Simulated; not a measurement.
# Sr2GaTaO6, a composed functional: a self-consistent calculation at fixed positions

Program: an electronic-structure code (development build), plane waves with its own PAW datasets. The cell matches entry 2100516 of the Crystallography Open Database, at 0.987 times its volume per atom.

## Input

Lengths are in Å, energies in eV and positions fractional. Keys for the starting density, mixing and convergence are left out.

```yaml
crystal:
  lattice:
    - [0.0, 5.551011, 0.0]
    - [5.551011, 0.0, 0.0]
    - [2.775505, 2.775505, -3.930182]
  atoms:
    - { symbol: Sr, position: [0.75, 0.25, 0.5] }
    - { symbol: Sr, position: [0.25, 0.75, 0.5] }
    - { symbol: Ga, position: [0.0, 0.0, 0.0] }
    - { symbol: Ta, position: [0.5, 0.5, 0.0] }
    - { symbol: O, position: [0.2499, 0.2499, 0.5002] }
    - { symbol: O, position: [0.7501, 0.7501, 0.4998] }
    - { symbol: O, position: [0.2327, 0.2671, 0.0] }
    - { symbol: O, position: [0.2671, 0.7673, 0.0] }
    - { symbol: O, position: [0.7673, 0.7329, 0.0] }
    - { symbol: O, position: [0.7329, 0.2327, 0.0] }
kpoints:
  mp_grid: { grid: [4, 4, 5], shift: [0.0, 0.0, 0.0] }
magnetization:
  spin_polarized: false
scf:
  occupations: { method: fermi_dirac }
  lower_state_search: "off"
hamiltonian:
  pseudopotentials: { kind: paw }
  xc: { exchange: { b88: 0.82, pbe: 0.18 }, correlation: vwn5 }
basis:
  ecutwfc: 420
```

## Result

- Free energy: -24541.1313 eV per cell, -2454.1131 eV per atom (its zero depends on the PAW datasets)
- Energy extrapolated to zero smearing: -24541.1313 eV per cell
- Valence electrons: 82
- k-points at the start of the run: 42
- Spin: not polarised

Electrons near each atom are the smooth valence density's integral over a sphere (radii in Å: Sr 1.40, Ga 1.40, Ta 1.40, O 0.95). The spheres may overlap, only waves up to 11 Å⁻¹ are summed, and the values aren't ionic charges.

| Atom | Electrons |
|---|---|
| Sr 1 | 8.06 |
| Sr 2 | 8.06 |
| Ga 3 | 13.03 |
| Ta 4 | 12.09 |
| O 5 | 5.83 |
| O 6 | 5.83 |
| O 7 | 5.83 |
| O 8 | 5.83 |
| O 9 | 5.83 |
| O 10 | 5.83 |

Long-wave Fourier components of the smooth valence density, as the integral over the cell of the density times exp(-iG·r), in electrons:

| h k l | d, Å | Re | Im |
|---|---|---|---|
| 0 1 1 | 4.534 | 1.55 | 0.00 |
| 1 0 1 | 4.534 | 1.55 | 0.00 |
| 0 1 0 | 4.534 | 1.55 | 0.00 |
| 1 0 0 | 4.534 | 1.55 | 0.00 |
| 0 0 1 | 3.930 | 16.7 | 0.00 |
| 1 1 1 | 3.925 | 16.4 | 0.00 |
| 1 -1 0 | 3.925 | 16.4 | 0.00 |
| 1 1 2 | 2.777 | 14.1 | 0.00 |
| 1 1 0 | 2.777 | 14.1 | 0.00 |
| 1 -1 1 | 2.777 | 14.1 | 0.00 |
| 1 -1 -1 | 2.777 | 14.1 | 0.00 |
| 0 2 1 | 2.776 | 14.7 | 0.00 |
| 2 0 1 | 2.776 | 14.7 | 0.00 |
| 0 1 2 | 2.369 | 3.16 | 0.00 |

This state isn't known to be the ground state.
